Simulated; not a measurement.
# Br2Ir2N2H10, BLYP: a self-consistent calculation at fixed positions

Program: an electronic-structure code (development build), plane waves with its own PAW datasets. The cell is a known structure type with other elements put in, at an estimated volume. It was generated, and needn't be a real material.

## Input

Lengths are in Å, energies in eV and positions fractional. Keys for the starting density, mixing and convergence are left out.

```yaml
crystal:
  lattice:
    - [3.499298, 3.092176, 0.0]
    - [3.499298, -3.092176, 0.0]
    - [0.0, 0.0, -8.657152]
  atoms:
    - { symbol: Br, position: [0.65433, 0.34567, 0.15496] }
    - { symbol: Br, position: [0.34567, 0.65433, 0.65496] }
    - { symbol: Ir, position: [0.8555, 0.1445, 0.9748] }
    - { symbol: Ir, position: [0.1445, 0.8555, 0.4748] }
    - { symbol: "N", position: [0.1028, 0.8972, 0.0465] }
    - { symbol: "N", position: [0.8972, 0.1028, 0.5465] }
    - { symbol: H, position: [0.97, 0.316, 0.908] }
    - { symbol: H, position: [0.03, 0.684, 0.408] }
    - { symbol: H, position: [0.684, 0.03, 0.908] }
    - { symbol: H, position: [0.316, 0.97, 0.408] }
    - { symbol: H, position: [0.212899, 0.787101, 0.951919] }
    - { symbol: H, position: [0.787101, 0.212899, 0.451919] }
    - { symbol: H, position: [0.011496, 0.7436, 0.116048] }
    - { symbol: H, position: [0.988504, 0.2564, 0.616048] }
    - { symbol: H, position: [0.2564, 0.988504, 0.116048] }
    - { symbol: H, position: [0.7436, 0.011496, 0.616048] }
kpoints:
  mp_grid: { grid: [4, 4, 2], shift: [0.5, 0.5, 0.5] }
magnetization:
  spin_polarized: false
scf:
  occupations: { method: fermi_dirac }
  lower_state_search: "off"
hamiltonian:
  pseudopotentials: { kind: paw }
  xc: blyp
basis:
  ecutwfc: 420
```

## Result

- Free energy: -30413.4094 eV per cell, -1900.8381 eV per atom (its zero depends on the PAW datasets)
- Energy extrapolated to zero smearing: -30413.3624 eV per cell
- Valence electrons: 68
- k-points at the start of the run: 6
- Spin: not polarised

Electrons near each atom are the smooth valence density's integral over a sphere (radii in Å: Br 1.40, Ir 1.40, N 1.02, H 0.66). The spheres may overlap, only waves up to 11 Å⁻¹ are summed, and the values aren't ionic charges.

| Atom | Electrons |
|---|---|
| Br 1 | 6.90 |
| Br 2 | 6.90 |
| Ir 3 | 18.31 |
| Ir 4 | 18.31 |
| N 5 | 5.93 |
| N 6 | 5.93 |
| H 7 | 1.40 |
| H 8 | 1.40 |
| H 9 | 1.40 |
| H 10 | 1.40 |
| H 11 | 0.88 |
| H 12 | 0.88 |
| H 13 | 0.87 |
| H 14 | 0.87 |
| H 15 | 0.87 |
| H 16 | 0.87 |

Long-wave Fourier components of the smooth valence density, as its integral over the cell times exp(-iG·r), in electrons:

| h k l | d, Å | Re | Im |
|---|---|---|---|
| 1 0 0 | 4.634 | 20.5 | 0.00 |
| 0 1 0 | 4.634 | 20.5 | 0.00 |
| 0 0 2 | 4.329 | 30.5 | -3.60 |
| 0 1 1 | 4.086 | 0.31 | -18.0 |
| 0 1 -1 | 4.086 | -0.31 | -18.0 |
| 1 0 1 | 4.086 | -0.31 | 18.0 |
| 1 0 -1 | 4.086 | 0.31 | 18.0 |
| 1 1 0 | 3.499 | 38.5 | 0.00 |
| 1 0 2 | 3.163 | 18.8 | 4.26 |
| 1 0 -2 | 3.163 | 18.8 | -4.26 |
| 0 1 2 | 3.163 | 18.8 | 4.26 |
| 0 1 -2 | 3.163 | 18.8 | -4.26 |
| 1 -1 0 | 3.092 | -7.94 | 0.00 |
| 1 -1 1 | 2.912 | -11.6 | 9.37 |

This state isn't known to be the ground state.
